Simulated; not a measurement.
# BeO6HfBaCa, r2SCAN: a self-consistent calculation at fixed positions

Program: an electronic-structure code (development build), plane waves with its own PAW datasets. The cell is a crystal's, with a point defect. It was generated, and needn't be a real material.

## Input

Lengths are in Å, energies in eV and positions fractional. Keys for the starting density, mixing and convergence are left out.

```yaml
crystal:
  lattice:
    - [0.097972, 4.208006, 4.146237]
    - [4.057611, 0.121852, 4.122357]
    - [4.007441, 4.133956, 0.172021]
  atoms:
    - { symbol: Be, position: [0.994003, 0.006564, 0.997826] }
    - { symbol: O, position: [0.78868, 0.228974, 0.222698] }
    - { symbol: O, position: [0.244287, 0.764617, 0.234764] }
    - { symbol: O, position: [0.237678, 0.773804, 0.765742] }
    - { symbol: O, position: [0.770206, 0.243803, 0.766711] }
    - { symbol: O, position: [0.251103, 0.223627, 0.760252] }
    - { symbol: O, position: [0.780907, 0.761791, 0.227184] }
    - { symbol: Hf, position: [0.246666, 0.252972, 0.256608] }
    - { symbol: Ba, position: [0.748591, 0.751497, 0.746004] }
    - { symbol: Ca, position: [0.501702, 0.493112, 0.500753] }
kpoints:
  mp_grid: { grid: [4, 4, 4], shift: [0.0, 0.5, 0.5] }
magnetization:
  spin_polarized: false
scf:
  occupations: { method: gaussian, width: 0.0141 }
  lower_state_search: "off"
hamiltonian:
  pseudopotentials: { kind: paw }
  xc: r2scan
basis:
  ecutwfc: 500
```

## Result

- Free energy: -27025.9516 eV per cell, -2702.5952 eV per atom (its zero depends on the PAW datasets)
- Energy extrapolated to zero smearing: -27025.9509 eV per cell
- Valence electrons: 84
- k-points at the start of the run: 32
- Spin: not polarised

Electrons near each atom are the smooth valence density's integral over a sphere (radii in Å: Be 1.31, O 0.95, Hf 1.40, Ba 1.40, Ca 1.40). The spheres may overlap, only waves up to 11 Å⁻¹ are summed, and the values aren't ionic charges.

| Atom | Electrons |
|---|---|
| Be 1 | 2.83 |
| O 2 | 5.58 |
| O 3 | 5.55 |
| O 4 | 5.56 |
| O 5 | 5.58 |
| O 6 | 5.57 |
| O 7 | 5.55 |
| Hf 8 | 23.09 |
| Ba 9 | 7.41 |
| Ca 10 | 9.19 |

Long-wave Fourier components of the smooth valence density, as its integral over the cell times exp(-iG·r), in electrons:

| h k l | d, Å | Re | Im |
|---|---|---|---|
| 1 1 1 | 4.822 | -1.89 | 14.5 |
| 1 0 0 | 4.667 | -2.50 | -15.0 |
| 0 1 0 | 4.636 | -3.34 | -15.2 |
| 0 0 1 | 4.558 | -3.87 | -14.6 |
| 1 0 1 | 4.106 | -6.83 | -0.45 |
| 1 1 0 | 4.043 | -6.69 | -0.98 |
| 0 1 1 | 3.981 | -6.39 | 1.66 |
| 2 1 1 | 2.952 | 17.9 | 0.78 |
| 1 2 1 | 2.890 | 17.6 | -1.18 |
| 1 1 2 | 2.873 | 17.5 | 0.01 |
| 1 -1 0 | 2.844 | 17.2 | -0.02 |
| 0 1 -1 | 2.815 | 16.9 | 0.25 |
| 1 0 -1 | 2.786 | 17.1 | 2.79 |
| 2 1 2 | 2.515 | -6.42 | -12.8 |

This state isn't known to be the ground state.
